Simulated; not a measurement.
# N2NaCu, r2SCAN: a self-consistent calculation at fixed positions

Program: an electronic-structure code (development build), plane waves with its own PAW datasets. The cell is a known structure type with other elements put in, at an estimated volume. It was generated, and needn't be a real material.

## Input

Lengths are in Å, energies in eV and positions fractional. Keys for the starting density, mixing and convergence are left out.

```yaml
crystal:
  lattice:
    - [0.0, 2.92475442, 0.0]
    - [2.87873609, -1.46237721, 0.0]
    - [-0.58264951, 1.46237721, -5.43558443]
  atoms:
    - { symbol: "N", position: [0.278, 0.761, 0.205] }
    - { symbol: "N", position: [0.722, 0.239, 0.795] }
    - { symbol: Na, position: [0.5, 0.5, 0.5] }
    - { symbol: Cu, position: [0.0, 0.0, 0.0] }
kpoints:
  mp_grid: { grid: [7, 6, 4], shift: [0.0, 0.5, 0.5] }
magnetization:
  spin_polarized: false
scf:
  occupations: { method: fermi_dirac }
  lower_state_search: "off"
hamiltonian:
  pseudopotentials: { kind: paw }
  xc: r2scan
basis:
  ecutwfc: 500
```

## Result

- Free energy: -8885.7629 eV per cell, -2221.4407 eV per atom (its zero depends on the PAW datasets)
- Energy extrapolated to zero smearing: -8885.7225 eV per cell
- Valence electrons: 38
- k-points at the start of the run: 84
- Spin: not polarised

Electrons near each atom are the smooth valence density's integral over a sphere (radii in Å: N 1.02, Na 1.40, Cu 1.40). The spheres may overlap, only waves up to 11 Å⁻¹ are summed, and the values aren't ionic charges.

| Atom | Electrons |
|---|---|
| N 1 | 4.58 |
| N 2 | 4.58 |
| Na 3 | 8.53 |
| Cu 4 | 19.03 |

Long-wave Fourier components of the smooth valence density, as its integral over the cell times exp(-iG·r), in electrons:

| h k l | d, Å | Re | Im |
|---|---|---|---|
| 0 0 1 | 5.436 | 11.7 | 0.00 |
| 0 1 0 | 2.862 | 7.97 | 0.00 |
| 0 0 2 | 2.718 | 14.9 | 0.00 |
| 0 1 -1 | 2.652 | 14.3 | 0.00 |
| 1 0 0 | 2.561 | 6.13 | 0.00 |
| 1 -1 1 | 2.561 | 6.13 | 0.00 |
| 1 0 1 | 2.506 | 13.7 | 0.00 |
| 1 -1 0 | 2.506 | 13.7 | 0.00 |
| 0 1 1 | 2.428 | 24.3 | 0.00 |
| 1 0 -1 | 2.165 | 21.7 | 0.00 |
| 1 -1 2 | 2.165 | 21.7 | 0.00 |
| 0 1 -2 | 2.085 | 3.74 | 0.00 |
| 1 0 2 | 2.068 | 4.57 | 0.00 |
| 1 -1 -1 | 2.068 | 4.57 | 0.00 |

This state isn't known to be the ground state.
